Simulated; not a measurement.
# F6CoSn, PBE +U: a self-consistent calculation at fixed positions

Program: an electronic-structure code (development build), plane waves with its own PAW datasets. The cell is a known structure type with other elements put in, then strained and with its atoms displaced. It was generated, and needn't be a real material.

## Input

Lengths are in Å, energies in eV and positions fractional. Keys for the starting density, mixing and convergence are left out.

```yaml
crystal:
  lattice:
    - [5.376222, 0.010396, 0.016473]
    - [-2.679108, 4.672577, 0.022242]
    - [-2.670458, 1.585364, 4.802375]
  atoms:
    - { symbol: F, position: [0.41367, 0.988953, 0.254317] }
    - { symbol: F, position: [0.00883, 0.191988, 0.240129] }
    - { symbol: F, position: [0.817849, 0.584714, 0.257557] }
    - { symbol: F, position: [0.570142, 0.018019, 0.749209] }
    - { symbol: F, position: [0.9829, 0.815785, 0.75913] }
    - { symbol: F, position: [0.186582, 0.414987, 0.748753] }
    - { symbol: Co, position: [0.511393, 0.494035, 0.491633] }
    - { symbol: Sn, position: [0.023743, 0.017853, 0.005513] }
kpoints:
  mp_grid: { grid: [4, 4, 4], shift: [0.0, 0.0, 0.0] }
magnetization:
  spin_polarized: true
scf:
  occupations: { method: tetrahedron }
hamiltonian:
  pseudopotentials: { kind: paw }
  xc: pbe
  hubbard:
    projectors: all-electron-ortho-atomic
    sites: [{ species: Co, l: d, u_eff: 6.59 }]
basis:
  ecutwfc: 420
```

## Result

- Free energy: -15998.2810 eV per cell, -1999.7851 eV per atom (its zero depends on the PAW datasets)
- Valence electrons: 73
- k-points at the start of the run: 36
- Spin: collinear
- Total spin moment of the cell: about 3.0 μB

Electrons near each atom are the smooth valence density's integral over a sphere (radii in Å: F 0.96, Co 1.39, Sn 1.40). The spheres may overlap, only waves up to 11 Å⁻¹ are summed, and the values aren't ionic charges. The spin moments are the program's own, from other spheres that don't overlap.

| Atom | Electrons | Spin moment, μB |
|---|---|---|
| F 1 | 6.70 | 0.00 |
| F 2 | 6.67 | 0.01 |
| F 3 | 6.65 | 0.01 |
| F 4 | 6.63 | 0.01 |
| F 5 | 6.66 | 0.00 |
| F 6 | 6.69 | 0.00 |
| Co 7 | 15.22 | 2.80 |
| Sn 8 | 12.57 | 0.00 |

Eigenvalues of the Hubbard occupation matrices (spin up; spin down):

- Co 7 3d: 1.00 1.00 1.00 1.00 1.00; 0.01 0.03 0.04 1.00 1.00

Long-wave Fourier components of the smooth valence density, as the integral over the cell of the density times exp(-iG·r), in electrons:

| h k l | d, Å | Re | Im |
|---|---|---|---|
| 0 0 1 | 4.800 | -3.59 | -1.08 |
| 1 0 0 | 4.457 | 2.62 | -0.78 |
| 0 1 0 | 4.432 | 2.61 | -2.08 |
| 1 -1 -1 | 4.430 | 3.03 | 2.24 |
| 0 1 1 | 3.946 | 19.3 | -0.05 |
| 1 -1 0 | 3.906 | 18.7 | -2.42 |
| 1 0 -1 | 3.897 | 19.1 | -2.41 |
| 1 0 1 | 2.867 | 24.1 | -2.18 |
| 1 -1 -2 | 2.849 | 21.2 | -1.72 |
| 0 1 -1 | 2.835 | 23.3 | -1.13 |
| 1 1 0 | 2.702 | 4.93 | -2.44 |
| 1 -2 -1 | 2.693 | 5.82 | -1.80 |
| 2 -1 -1 | 2.688 | 4.82 | -5.54 |
| 0 1 2 | 2.467 | -10.7 | -2.64 |

This state isn't known to be the ground state.
